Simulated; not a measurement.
# Li2GaSb, PBE: a self-consistent calculation at fixed positions

Program: an electronic-structure code (development build), plane waves with its own PAW datasets. The cell is a known structure type with other elements put in, then strained and with its atoms displaced. It was generated, and needn't be a real material.

## Input

Lengths are in Å, energies in eV and positions fractional. Keys for the starting density, mixing and convergence are left out.

```yaml
crystal:
  lattice:
    - [0.011785, 3.216081, 3.237367]
    - [3.266039, -0.010844, 3.259996]
    - [3.239845, 3.212515, 0.01535]
  atoms:
    - { symbol: Li, position: [0.504064, 0.488134, 0.503833] }
    - { symbol: Ga, position: [0.011445, 0.992923, 0.000665] }
    - { symbol: Sb, position: [0.740852, 0.751162, 0.768902] }
    - { symbol: Li, position: [0.269333, 0.236657, 0.248176] }
kpoints:
  mp_grid: { grid: [5, 5, 5], shift: [0.0, 0.0, 0.0] }
magnetization:
  spin_polarized: false
scf:
  occupations: { method: tetrahedron }
  lower_state_search: "off"
hamiltonian:
  pseudopotentials: { kind: paw }
  xc: pbe
basis:
  ecutwfc: 420
```

## Result

- Free energy: -10677.4682 eV per cell, -2669.3670 eV per atom (its zero depends on the PAW datasets)
- Valence electrons: 34
- k-points at the start of the run: 63
- Spin: not polarised

Electrons near each atom are the smooth valence density's integral over a sphere (radii in Å: Li 1.40, Ga 1.40, Sb 1.40). The spheres may overlap, only waves up to 11 Å⁻¹ are summed, and the values aren't ionic charges.

| Atom | Electrons |
|---|---|
| Li 1 | 2.87 |
| Ga 2 | 12.00 |
| Sb 3 | 13.23 |
| Li 4 | 2.71 |

Long-wave Fourier components of the smooth valence density, as its integral over the cell times exp(-iG·r), in electrons:

| h k l | d, Å | Re | Im |
|---|---|---|---|
| 0 1 0 | 3.759 | 8.28 | 8.70 |
| 1 1 1 | 3.743 | 7.35 | -8.73 |
| 1 0 0 | 3.725 | 7.12 | 7.69 |
| 0 0 1 | 3.719 | 9.26 | 8.27 |
| 0 1 1 | 3.247 | 0.12 | 1.48 |
| 1 1 0 | 3.241 | 0.05 | -0.56 |
| 1 0 1 | 3.220 | 0.06 | -0.02 |
| 1 2 1 | 2.307 | 17.7 | -0.17 |
| 1 -1 0 | 2.291 | 17.5 | -0.93 |
| 0 1 -1 | 2.287 | 17.5 | 1.39 |
| 2 1 1 | 2.282 | 17.5 | -1.09 |
| 1 1 2 | 2.281 | 17.4 | -1.56 |
| 1 0 -1 | 2.280 | 17.4 | 0.46 |
| 0 2 1 | 1.965 | 4.33 | -3.81 |

This state isn't known to be the ground state.
